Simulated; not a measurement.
# O6VSmFeLa, PBE: a self-consistent calculation at fixed positions

Program: an electronic-structure code (development build), plane waves with its own PAW datasets. The cell is a stack of two films. It was generated, and needn't be a real material.

## Input

Lengths are in Å, energies in eV and positions fractional. Keys for the starting density, mixing and convergence are left out.

```yaml
crystal:
  lattice:
    - [3.879827, -0.023916, -0.006916]
    - [0.023916, -3.922267, -0.014451]
    - [-0.014613, 0.030533, 8.213723]
  atoms:
    - { symbol: O, position: [0.624573, 0.911484, 0.353923] }
    - { symbol: O, position: [0.599759, 0.376962, 0.12921] }
    - { symbol: O, position: [0.099938, 0.918084, 0.119723] }
    - { symbol: V, position: [0.603194, 0.918417, 0.136798], spin: 2.0 }
    - { symbol: Sm, position: [0.148544, 0.430331, 0.338055], spin: 5.0 }
    - { symbol: Fe, position: [0.552517, 0.916756, 0.637787], spin: 4.0 }
    - { symbol: O, position: [0.582046, 0.309949, 0.652593] }
    - { symbol: O, position: [0.052679, 0.875622, 0.646029] }
    - { symbol: O, position: [0.570784, 0.836491, 0.867314] }
    - { symbol: La, position: [0.07437, 0.380261, 0.858978] }
kpoints:
  mp_grid: { grid: [5, 5, 3], shift: [0.0, 0.0, 0.5] }
magnetization:
  spin_polarized: true
scf:
  occupations: { method: fermi_dirac }
hamiltonian:
  pseudopotentials: { kind: paw }
  xc: pbe
basis:
  ecutwfc: 420
```

## Result

- Free energy: -25300.4793 eV per cell, -2530.0479 eV per atom (its zero depends on the PAW datasets)
- Energy extrapolated to zero smearing: -25300.2853 eV per cell
- Valence electrons: 92
- k-points at the start of the run: 38
- Spin: collinear
- Total spin moment of the cell: about 10.2 μB

Electrons near each atom are the smooth valence density's integral over a sphere (radii in Å: O 0.95, V 1.40, Sm 1.40, Fe 1.40, La 1.40). The spheres may overlap, only waves up to 11 Å⁻¹ are summed, and the values aren't ionic charges. The spin moments are the program's own, from other spheres that don't overlap.

| Atom | Electrons | Spin moment, μB |
|---|---|---|
| O 1 | 5.69 | 0.02 |
| O 2 | 5.75 | -0.02 |
| O 3 | 5.72 | -0.02 |
| V 4 | 13.57 | 0.83 |
| Sm 5 | 13.69 | 5.48 |
| Fe 6 | 17.32 | 2.16 |
| O 7 | 5.88 | 0.14 |
| O 8 | 5.67 | 0.09 |
| O 9 | 5.67 | 0.07 |
| La 10 | 8.13 | 0.02 |

Long-wave Fourier components of the smooth valence density, as its integral over the cell times exp(-iG·r), in electrons:

| h k l | d, Å | Re | Im |
|---|---|---|---|
| 0 0 1 | 8.213 | -1.84 | -1.75 |
| 0 0 2 | 4.107 | -14.7 | -16.7 |
| 0 1 0 | 3.922 | 15.1 | 7.55 |
| 1 0 0 | 3.880 | -16.0 | 5.34 |
| 0 1 -1 | 3.549 | 2.63 | -6.25 |
| 0 1 1 | 3.529 | -3.60 | 6.58 |
| 1 0 -1 | 3.513 | 4.70 | 7.56 |
| 1 0 1 | 3.503 | -1.95 | -2.39 |
| 0 1 -2 | 2.847 | -6.77 | 22.5 |
| 0 1 2 | 2.826 | 7.41 | -21.3 |
| 1 0 -2 | 2.825 | -10.0 | -16.2 |
| 1 0 2 | 2.815 | 13.1 | 17.0 |
| 1 1 0 | 2.775 | -20.9 | 5.19 |
| 1 -1 0 | 2.741 | -10.5 | 18.5 |

A later search on this cell and these settings reached a state 3.9 meV per atom lower, so the state above isn't the ground state. An open f shell has many self-consistent states, and a run often ends in a higher one.
